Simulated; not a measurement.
# Pb4Mg4Ba2, PBE: a self-consistent calculation at fixed positions

Program: an electronic-structure code (development build), plane waves with its own PAW datasets. The cell is a slab in vacuum. It was generated, and needn't be a real material.

## Input

Lengths are in Å, energies in eV and positions fractional. Keys for the starting density, mixing and convergence are left out.

```yaml
crystal:
  lattice:
    - [5.147768, 0.0, 0.0]
    - [0.436383, -12.245331, 0.0]
    - [0.0, 0.0, 19.63934846]
  atoms:
    - { symbol: Pb, position: [0.009891, 0.866888, 0.43495323] }
    - { symbol: Pb, position: [0.478109, 0.148343, 0.56719542] }
    - { symbol: Mg, position: [0.99308, 0.005106, 0.56465335] }
    - { symbol: Mg, position: [0.511667, 0.99593, 0.43543157] }
    - { symbol: Mg, position: [0.996152, 0.640282, 0.44309284] }
    - { symbol: Mg, position: [0.514839, 0.37716, 0.5640005] }
    - { symbol: Ba, position: [6.8e-05, 0.261144, 0.43280458] }
    - { symbol: Ba, position: [0.484028, 0.771633, 0.56055082] }
    - { symbol: Pb, position: [0.993401, 0.517002, 0.56443677] }
    - { symbol: Pb, position: [0.521769, 0.509831, 0.43747894] }
kpoints:
  mp_grid: { grid: [4, 2, 1], shift: [0.5, 0.0, 0.0] }
magnetization:
  spin_polarized: false
scf:
  occupations: { method: fermi_dirac }
  lower_state_search: "off"
hamiltonian:
  pseudopotentials: { kind: paw }
  xc: pbe
efield:
  axis: 3
  dipole_correction: true
  amplitude: -0.006
basis:
  ecutwfc: 420
```

## Result

- Free energy: -67219.1043 eV per cell, -6721.9104 eV per atom (its zero depends on the PAW datasets)
- Energy extrapolated to zero smearing: -67218.9886 eV per cell
- Valence electrons: 116
- k-points at the start of the run: 4
- Spin: not polarised

Electrons near each atom are the smooth valence density's integral over a sphere (radii in Å: Pb 1.40, Mg 1.40, Ba 1.40). The spheres may overlap, only waves up to 11 Å⁻¹ are summed, and the values aren't ionic charges.

| Atom | Electrons |
|---|---|
| Pb 1 | 12.11 |
| Pb 2 | 12.06 |
| Mg 3 | 8.77 |
| Mg 4 | 8.77 |
| Mg 5 | 8.91 |
| Mg 6 | 8.84 |
| Ba 7 | 7.30 |
| Ba 8 | 7.33 |
| Pb 9 | 12.04 |
| Pb 10 | 12.04 |

Long-wave Fourier components of the smooth valence density, as its integral over the cell times exp(-iG·r), in electrons:

| h k l | d, Å | Re | Im |
|---|---|---|---|
| 0 0 1 | 19.639 | -105 | 0.38 |
| 0 1 0 | 12.245 | -2.82 | 2.06 |
| 0 1 1 | 10.391 | 9.60 | -2.46 |
| 0 1 -1 | 10.391 | -4.08 | -1.91 |
| 0 0 2 | 9.820 | 75.3 | -0.57 |
| 0 1 2 | 7.661 | -14.9 | 2.92 |
| 0 1 -2 | 7.661 | 9.76 | 2.01 |
| 0 0 3 | 6.546 | -36.2 | 0.46 |
| 0 2 0 | 6.123 | 20.9 | -0.52 |
| 0 2 1 | 5.845 | -15.6 | 0.71 |
| 0 2 -1 | 5.845 | -22.4 | 0.40 |
| 0 1 3 | 5.773 | 17.9 | -3.12 |
| 0 1 -3 | 5.773 | -13.3 | -2.21 |
| 0 2 2 | 5.196 | 8.55 | -0.86 |

This state isn't known to be the ground state.
